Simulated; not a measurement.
# Ni4Si2O8, a composed functional: a self-consistent calculation at fixed positions

Program: an electronic-structure code (development build), plane waves with its own PAW datasets. The cell matches entry 9000729 of the Crystallography Open Database, at 0.965 times its volume per atom.

## Input

Lengths are in Å, energies in eV and positions fractional. Keys for the starting density, mixing and convergence are left out.

```yaml
crystal:
  lattice:
    - [0.0, 4.00024906, 4.00024906]
    - [4.00024906, 0.0, 4.00024906]
    - [4.00024906, 4.00024906, 0.0]
  atoms:
    - { symbol: Ni, position: [0.5, 0.5, 0.5] }
    - { symbol: Ni, position: [0.0, 0.5, 0.5] }
    - { symbol: Ni, position: [0.5, 0.5, 0.0] }
    - { symbol: Ni, position: [0.5, 0.0, 0.5] }
    - { symbol: Si, position: [0.125, 0.125, 0.125] }
    - { symbol: Si, position: [0.875, 0.875, 0.875] }
    - { symbol: O, position: [0.2435, 0.2435, 0.2435] }
    - { symbol: O, position: [0.2305, 0.7565, 0.7565] }
    - { symbol: O, position: [0.2435, 0.2435, 0.7695] }
    - { symbol: O, position: [0.7565, 0.2305, 0.7565] }
    - { symbol: O, position: [0.7695, 0.2435, 0.2435] }
    - { symbol: O, position: [0.7565, 0.7565, 0.7565] }
    - { symbol: O, position: [0.2435, 0.7695, 0.2435] }
    - { symbol: O, position: [0.7565, 0.7565, 0.2305] }
kpoints:
  mp_grid: { grid: [4, 4, 4], shift: [0.0, 0.0, 0.0] }
magnetization:
  spin_polarized: false
scf:
  occupations: { method: fermi_dirac }
  lower_state_search: "off"
hamiltonian:
  pseudopotentials: { kind: paw }
  xc: { exchange: rpw86, correlation: pbe }
basis:
  ecutwfc: 420
```

## Result

- Free energy: -29347.4453 eV per cell, -2096.2461 eV per atom (its zero depends on the PAW datasets)
- Energy extrapolated to zero smearing: -29347.1107 eV per cell
- Valence electrons: 128
- k-points at the start of the run: 8
- Spin: not polarised

Electrons near each atom are the smooth valence density's integral over a sphere (radii in Å: Ni 1.38, Si 1.40, O 0.95). The spheres may overlap, only waves up to 11 Å⁻¹ are summed, and the values aren't ionic charges.

| Atom | Electrons |
|---|---|
| Ni 1 | 17.83 |
| Ni 2 | 17.83 |
| Ni 3 | 17.83 |
| Ni 4 | 17.83 |
| Si 5 | 6.96 |
| Si 6 | 6.96 |
| O 7 | 5.86 |
| O 8 | 5.86 |
| O 9 | 5.86 |
| O 10 | 5.86 |
| O 11 | 5.86 |
| O 12 | 5.86 |
| O 13 | 5.86 |
| O 14 | 5.86 |

Long-wave Fourier components of the smooth valence density, as its integral over the cell times exp(-iG·r), in electrons:

| h k l | d, Å | Re | Im |
|---|---|---|---|
| 0 0 1 | 4.619 | -25.7 | 0.00 |
| 0 1 0 | 4.619 | -25.7 | 0.00 |
| 1 0 0 | 4.619 | -25.7 | 0.00 |
| 1 1 1 | 4.619 | 25.7 | 0.00 |
| 0 1 -1 | 2.829 | 1.75 | 0.00 |
| 1 0 -1 | 2.829 | 1.75 | 0.00 |
| 1 1 2 | 2.829 | -1.75 | 0.00 |
| 1 2 1 | 2.829 | -1.75 | 0.00 |
| 1 -1 0 | 2.829 | 1.75 | 0.00 |
| 2 1 1 | 2.829 | -1.75 | 0.00 |
| 0 1 2 | 2.412 | -25.3 | 0.00 |
| 0 2 1 | 2.412 | -25.3 | 0.00 |
| 1 0 2 | 2.412 | -25.3 | 0.00 |
| 1 -1 1 | 2.412 | 25.3 | 0.00 |

This state isn't known to be the ground state.
